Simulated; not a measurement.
# Ge2Cl6Rb2, PBE: a self-consistent calculation at fixed positions

Program: an electronic-structure code (development build), plane waves with its own PAW datasets. The cell is a slab in vacuum. It was generated, and needn't be a real material.

## Input

Lengths are in Å, energies in eV and positions fractional. Keys for the starting density, mixing and convergence are left out.

```yaml
crystal:
  lattice:
    - [5.861056, 0.0, 0.0]
    - [-0.221108, -6.921774, 0.0]
    - [0.0, 0.0, 17.917987]
  atoms:
    - { symbol: Ge, position: [0.72027, 0.294386, 0.38505] }
    - { symbol: Ge, position: [0.661793, 0.789155, 0.286126] }
    - { symbol: Cl, position: [0.315073, 0.288058, 0.3855] }
    - { symbol: Cl, position: [0.065965, 0.786983, 0.278601] }
    - { symbol: Cl, position: [0.143624, 0.01575, 0.048565] }
    - { symbol: Cl, position: [0.621669, 0.533304, 0.196682] }
    - { symbol: Cl, position: [0.629972, 0.019738, 0.19616] }
    - { symbol: Cl, position: [0.140644, 0.496914, 0.047967] }
    - { symbol: Rb, position: [0.131736, 0.279848, 0.207755] }
    - { symbol: Rb, position: [0.648247, 0.759342, 0.034824] }
kpoints:
  mp_grid: { grid: [3, 3, 1], shift: [0.0, 0.0, 0.0] }
magnetization:
  spin_polarized: false
scf:
  occupations: { method: fermi_dirac, width: 0.0232 }
  lower_state_search: "off"
hamiltonian:
  pseudopotentials: { kind: paw }
  xc: pbe
basis:
  ecutwfc: 420
```

## Result

- Free energy: -21610.4577 eV per cell, -2161.0458 eV per atom (its zero depends on the PAW datasets)
- Energy extrapolated to zero smearing: -21610.4473 eV per cell
- Valence electrons: 88
- k-points at the start of the run: 5
- Spin: not polarised

Electrons near each atom are the smooth valence density's integral over a sphere (radii in Å: Ge 1.40, Cl 1.28, Rb 1.40). The spheres may overlap, only waves up to 11 Å⁻¹ are summed, and the values aren't ionic charges.

| Atom | Electrons |
|---|---|
| Ge 1 | 12.31 |
| Ge 2 | 12.71 |
| Cl 3 | 6.14 |
| Cl 4 | 6.19 |
| Cl 5 | 6.06 |
| Cl 6 | 6.19 |
| Cl 7 | 6.21 |
| Cl 8 | 6.07 |
| Rb 9 | 7.45 |
| Rb 10 | 7.43 |

Long-wave Fourier components of the smooth valence density, as its integral over the cell times exp(-iG·r), in electrons:

| h k l | d, Å | Re | Im |
|---|---|---|---|
| 0 0 1 | 17.918 | 8.89 | -61.3 |
| 0 0 2 | 8.959 | -14.5 | 4.39 |
| 0 1 0 | 6.922 | -1.29 | 0.19 |
| 0 1 1 | 6.457 | 3.73 | 14.1 |
| 0 1 -1 | 6.457 | 1.79 | 14.1 |
| 0 0 3 | 5.973 | 19.0 | -3.00 |
| 1 0 0 | 5.858 | -5.73 | 13.8 |
| 1 0 1 | 5.568 | 19.0 | -2.93 |
| 1 0 -1 | 5.568 | -7.76 | -14.7 |
| 0 1 2 | 5.477 | 6.11 | -9.51 |
| 0 1 -2 | 5.477 | -12.3 | -4.59 |
| 1 0 2 | 4.903 | -5.37 | -15.7 |
| 1 0 -2 | 4.903 | 15.0 | -5.64 |
| 1 -1 0 | 4.544 | 11.2 | 6.73 |

This state isn't known to be the ground state.
